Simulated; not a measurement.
# O2S6Na6P2, r2SCAN: a self-consistent calculation at fixed positions

Program: an electronic-structure code (development build), plane waves with its own PAW datasets. The cell is a crystal's, with a point defect. It was generated, and needn't be a real material. It carries a charge of -1 e.

## Input

Lengths are in Å, energies in eV and positions fractional. Keys for the starting density, mixing and convergence are left out.

```yaml
crystal:
  lattice:
    - [4.611189, 5.919894, -0.131375]
    - [4.737586, -6.024005, 0.088241]
    - [0.026906, 0.112835, -6.093196]
  atoms:
    - { symbol: O, position: [0.802761, 0.197239, 0.39895] }
    - { symbol: O, position: [0.205602, 0.810351, 0.883126] }
    - { symbol: S, position: [0.621382, 0.392697, 0.732241] }
    - { symbol: S, position: [0.389491, 0.613892, 0.221248] }
    - { symbol: Na, position: [0.31544, 0.088197, 0.727841] }
    - { symbol: Na, position: [0.712643, 0.921173, 0.241289] }
    - { symbol: Na, position: [0.900488, 0.677482, 0.749746] }
    - { symbol: Na, position: [0.084956, 0.320231, 0.255443] }
    - { symbol: S, position: [0.695855, 0.942964, 0.774464] }
    - { symbol: S, position: [0.292997, 0.055607, 0.280518] }
    - { symbol: S, position: [0.050301, 0.298658, 0.774966] }
    - { symbol: Na, position: [0.947662, 0.6918, 0.271972] }
    - { symbol: P, position: [0.795646, 0.20358, 0.656489] }
    - { symbol: P, position: [0.214504, 0.795971, 0.127484] }
    - { symbol: Na, position: [0.365039, 0.6221, 0.700396] }
    - { symbol: S, position: [0.609803, 0.367628, 0.193739] }
kpoints:
  mp_grid: { grid: [3, 3, 3], shift: [0.5, 0.5, 0.0] }
magnetization:
  spin_polarized: false
scf:
  occupations: { method: cold, width: 0.1601 }
  lower_state_search: "off"
hamiltonian:
  pseudopotentials: { kind: paw }
  xc: r2scan
total_charge: -1
basis:
  ecutwfc: 500
```

## Result

- Free energy: -17025.4228 eV per cell, -1064.0889 eV per atom (its zero depends on the PAW datasets)
- Energy extrapolated to zero smearing: -17025.4257 eV per cell
- Valence electrons: 113
- k-points at the start of the run: 14
- Spin: not polarised

Electrons near each atom are the smooth valence density's integral over a sphere (radii in Å: O 0.95, S 1.32, Na 1.40, P 1.39). The spheres may overlap, only waves up to 11 Å⁻¹ are summed, and the values aren't ionic charges.

| Atom | Electrons |
|---|---|
| O 1 | 5.85 |
| O 2 | 5.95 |
| S 3 | 5.33 |
| S 4 | 5.34 |
| Na 5 | 8.29 |
| Na 6 | 8.26 |
| Na 7 | 8.28 |
| Na 8 | 8.31 |
| S 9 | 5.45 |
| S 10 | 5.40 |
| S 11 | 5.52 |
| Na 12 | 8.67 |
| P 13 | 6.25 |
| P 14 | 6.41 |
| Na 15 | 8.25 |
| S 16 | 5.08 |

Long-wave Fourier components of the smooth valence density, as the integral over the cell of the density times exp(-iG·r), in electrons:

| h k l | d, Å | Re | Im |
|---|---|---|---|
| 0 1 0 | 7.439 | 1.16 | 4.08 |
| 1 0 0 | 7.282 | 6.24 | -0.86 |
| 0 0 1 | 6.090 | -1.55 | 0.38 |
| 1 -1 0 | 5.968 | -8.51 | -0.09 |
| 0 1 -1 | 4.748 | 2.39 | 10.7 |
| 1 0 1 | 4.742 | 5.34 | -13.7 |
| 0 1 1 | 4.677 | -2.18 | 8.55 |
| 1 1 0 | 4.673 | 0.69 | 2.54 |
| 1 0 -1 | 4.604 | -6.11 | -1.08 |
| 1 -1 1 | 4.344 | 8.37 | -6.48 |
| 1 -1 -1 | 4.186 | -8.87 | -4.02 |
| 1 1 1 | 3.725 | 5.55 | 5.19 |
| 0 2 0 | 3.719 | -14.9 | -6.54 |
| 1 1 -1 | 3.690 | -4.74 | -4.21 |

This state isn't known to be the ground state.
